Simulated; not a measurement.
# Co2O6Y2, LDA: a self-consistent calculation at fixed positions

Program: an electronic-structure code (development build), plane waves with its own PAW datasets. The cell is a known structure type with other elements put in, at an estimated volume. It was generated, and needn't be a real material.

## Input

Lengths are in Å, energies in eV and positions fractional. Keys for the starting density, mixing and convergence are left out.

```yaml
crystal:
  lattice:
    - [0.0, 3.81997931, 3.81997931]
    - [3.81997931, 0.0, 3.81997931]
    - [3.81997931, 3.81997931, 0.0]
  symmetry: { detect: false, time_reversal: true }
  atoms:
    - { symbol: Co, position: [0.0, 0.0, 0.0], spin: 4.0 }
    - { symbol: Co, position: [0.5, 0.5, 0.5], spin: -4.0 }
    - { symbol: O, position: [0.75, 0.25, 0.25] }
    - { symbol: O, position: [0.25, 0.75, 0.75] }
    - { symbol: O, position: [0.25, 0.75, 0.25] }
    - { symbol: O, position: [0.75, 0.25, 0.75] }
    - { symbol: O, position: [0.25, 0.25, 0.75] }
    - { symbol: O, position: [0.75, 0.75, 0.25] }
    - { symbol: "Y", position: [0.25, 0.25, 0.25] }
    - { symbol: "Y", position: [0.75, 0.75, 0.75] }
kpoints:
  mp_grid: { grid: [4, 4, 4], shift: [0.0, 0.0, 0.0] }
magnetization:
  spin_polarized: true
scf:
  occupations: { method: fermi_dirac, width: 0.0268 }
hamiltonian:
  pseudopotentials: { kind: paw }
  xc: lda
basis:
  ecutwfc: 420
```

## Result

- Free energy: -20954.0168 eV per cell, -2095.4017 eV per atom (its zero depends on the PAW datasets)
- Energy extrapolated to zero smearing: -20954.0027 eV per cell
- Valence electrons: 92
- k-points at the start of the run: 36
- Spin: collinear
- Total spin moment of the cell: about -3.4 μB

Electrons near each atom are the smooth valence density's integral over a sphere (radii in Å: Co 1.39, O 0.95, Y 1.40). The spheres may overlap, only waves up to 11 Å⁻¹ are summed, and the values aren't ionic charges. The spin moments are the program's own, from other spheres that don't overlap.

| Atom | Electrons | Spin moment, μB |
|---|---|---|
| Co 1 | 17.88 | -1.39 |
| Co 2 | 17.88 | -1.39 |
| O 3 | 5.64 | -0.06 |
| O 4 | 5.64 | -0.06 |
| O 5 | 5.64 | -0.06 |
| O 6 | 5.64 | -0.06 |
| O 7 | 5.64 | -0.06 |
| O 8 | 5.64 | -0.06 |
| Y 9 | 8.61 | 0.00 |
| Y 10 | 8.61 | 0.00 |

Long-wave Fourier components of the smooth valence density, as its integral over the cell times exp(-iG·r), in electrons:

| h k l | d, Å | Re | Im |
|---|---|---|---|
| 0 1 1 | 3.820 | 24.6 | 0.00 |
| 1 0 1 | 3.820 | 24.6 | 0.00 |
| 1 1 0 | 3.820 | 24.6 | 0.00 |
| 0 1 -1 | 2.701 | 24.3 | 0.00 |
| 1 0 -1 | 2.701 | 24.3 | 0.00 |
| 1 1 2 | 2.701 | 24.3 | 0.00 |
| 1 2 1 | 2.701 | 24.3 | 0.00 |
| 1 -1 0 | 2.701 | 24.3 | 0.00 |
| 2 1 1 | 2.701 | 24.3 | 0.00 |
| 0 2 0 | 2.205 | -6.53 | 0.00 |
| 2 0 0 | 2.205 | -6.53 | 0.00 |
| 2 2 2 | 2.205 | -6.53 | 0.00 |
| 0 0 2 | 2.205 | -6.53 | 0.00 |
| 0 2 2 | 1.910 | 40.1 | 0.00 |

This state isn't known to be the ground state.
